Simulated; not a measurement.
# Ru2O6BaSr, PBE: a self-consistent calculation at fixed positions

Program: an electronic-structure code (development build), plane waves with its own PAW datasets. The cell is a known structure type with other elements put in, then strained and with its atoms displaced. It was generated, and needn't be a real material.

## Input

Lengths are in Å, energies in eV and positions fractional. Keys for the starting density, mixing and convergence are left out.

```yaml
crystal:
  lattice:
    - [3.98026, -0.007142, -0.001486]
    - [-0.007142, 3.970835, 0.004498]
    - [-0.002902, 0.008783, 7.752801]
  atoms:
    - { symbol: Ru, position: [0.468539, 0.510732, 0.269123] }
    - { symbol: Ru, position: [0.496456, 0.487417, 0.732984] }
    - { symbol: O, position: [0.533937, 0.967658, 0.249137] }
    - { symbol: O, position: [0.032659, 0.481655, 0.195566] }
    - { symbol: O, position: [0.50889, 0.983493, 0.789036] }
    - { symbol: O, position: [0.004891, 0.482389, 0.786928] }
    - { symbol: Ba, position: [0.024609, 0.958424, 0.004629] }
    - { symbol: Sr, position: [0.011838, 0.076586, 0.544303] }
    - { symbol: O, position: [0.512205, 0.446493, 0.011589] }
    - { symbol: O, position: [0.558681, 0.507526, 0.485574] }
kpoints:
  mp_grid: { grid: [5, 5, 3], shift: [0.5, 0.0, 0.0] }
magnetization:
  spin_polarized: false
scf:
  occupations: { method: fermi_dirac }
  lower_state_search: "off"
hamiltonian:
  pseudopotentials: { kind: paw }
  xc: pbe
basis:
  ecutwfc: 420
```

## Result

- Free energy: -24654.7050 eV per cell, -2465.4705 eV per atom (its zero depends on the PAW datasets)
- Energy extrapolated to zero smearing: -24654.5900 eV per cell
- Valence electrons: 88
- k-points at the start of the run: 38
- Spin: not polarised

Electrons near each atom are the smooth valence density's integral over a sphere (radii in Å: Ru 1.40, O 0.95, Ba 1.40, Sr 1.40). The spheres may overlap, only waves up to 11 Å⁻¹ are summed, and the values aren't ionic charges.

| Atom | Electrons |
|---|---|
| Ru 1 | 16.45 |
| Ru 2 | 15.65 |
| O 3 | 5.72 |
| O 4 | 5.72 |
| O 5 | 5.69 |
| O 6 | 5.70 |
| Ba 7 | 7.58 |
| Sr 8 | 8.12 |
| O 9 | 5.64 |
| O 10 | 5.90 |

Long-wave Fourier components of the smooth valence density, as its integral over the cell times exp(-iG·r), in electrons:

| h k l | d, Å | Re | Im |
|---|---|---|---|
| 0 0 1 | 7.753 | 1.64 | 1.27 |
| 1 0 0 | 3.980 | -21.5 | -1.42 |
| 0 1 0 | 3.971 | -22.6 | -2.71 |
| 0 0 2 | 3.876 | -20.1 | -1.68 |
| 1 0 -1 | 3.542 | 4.46 | -3.81 |
| 1 0 1 | 3.540 | 1.28 | 0.53 |
| 0 1 1 | 3.538 | 3.61 | 3.32 |
| 0 1 -1 | 3.531 | -1.85 | 0.00 |
| 1 -1 0 | 2.816 | 15.8 | 3.65 |
| 1 1 0 | 2.806 | 15.3 | -0.59 |
| 1 0 -2 | 2.778 | 16.9 | 7.98 |
| 0 1 2 | 2.777 | 12.4 | -2.23 |
| 1 0 2 | 2.776 | 15.7 | -2.63 |
| 0 1 -2 | 2.771 | 16.0 | -2.66 |

This state isn't known to be the ground state.
